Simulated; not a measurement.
# In2Hg2, r2SCAN: a self-consistent calculation at fixed positions

Program: an electronic-structure code (development build), plane waves with its own PAW datasets. The cell is strained, with displaced atoms. It was generated, and needn't be a real material.

## Input

Lengths are in Å, energies in eV and positions fractional. Keys for the starting density, mixing and convergence are left out.

```yaml
crystal:
  lattice:
    - [5.519168, 3.216655, -0.00582]
    - [-1.839078, 3.215539, -0.033492]
    - [0.016462, -2.181102, 4.562575]
  atoms:
    - { symbol: In, position: [0.243559, 0.760135, 0.479768] }
    - { symbol: In, position: [0.744798, 0.268008, 0.489843] }
    - { symbol: Hg, position: [0.000674, 0.002331, 0.017702] }
    - { symbol: Hg, position: [0.487, 0.46786, 0.982756] }
kpoints:
  mp_grid: { grid: [3, 5, 4], shift: [0.0, 0.5, 0.0] }
magnetization:
  spin_polarized: false
scf:
  occupations: { method: gaussian, width: 0.0245 }
  lower_state_search: "off"
hamiltonian:
  pseudopotentials: { kind: paw }
  xc: r2scan
basis:
  ecutwfc: 500
```

## Result

- Free energy: -38879.2514 eV per cell, -9719.8128 eV per atom (its zero depends on the PAW datasets)
- Energy extrapolated to zero smearing: -38879.2511 eV per cell
- Valence electrons: 66
- k-points at the start of the run: 31
- Spin: not polarised

Electrons near each atom are the smooth valence density's integral over a sphere (radii in Å: In 1.40, Hg 1.40). The spheres may overlap, only waves up to 11 Å⁻¹ are summed, and the values aren't ionic charges.

| Atom | Electrons |
|---|---|
| In 1 | 11.35 |
| In 2 | 11.32 |
| Hg 3 | 18.58 |
| Hg 4 | 18.57 |

Long-wave Fourier components of the smooth valence density, as the integral over the cell of the density times exp(-iG·r), in electrons:

| h k l | d, Å | Re | Im |
|---|---|---|---|
| 1 0 0 | 6.217 | 0.14 | -1.52 |
| 0 0 1 | 4.544 | 12.2 | -1.93 |
| 1 0 -1 | 4.151 | 0.44 | 2.03 |
| 0 1 -1 | 3.452 | -0.12 | 0.06 |
| 0 1 0 | 3.409 | -0.13 | -2.93 |
| 1 0 1 | 3.323 | -0.43 | -4.19 |
| 1 1 -1 | 3.141 | 10.2 | 5.78 |
| 2 0 0 | 3.109 | 10.1 | 0.85 |
| 1 -1 0 | 3.099 | 10.3 | -3.34 |
| 1 -1 1 | 2.908 | 38.5 | 1.81 |
| 2 0 -1 | 2.894 | 38.8 | 1.60 |
| 1 1 0 | 2.890 | 38.3 | 2.42 |
| 2 1 -1 | 2.422 | 0.28 | -1.67 |
| 2 -1 0 | 2.398 | 0.21 | 0.48 |

This state isn't known to be the ground state.
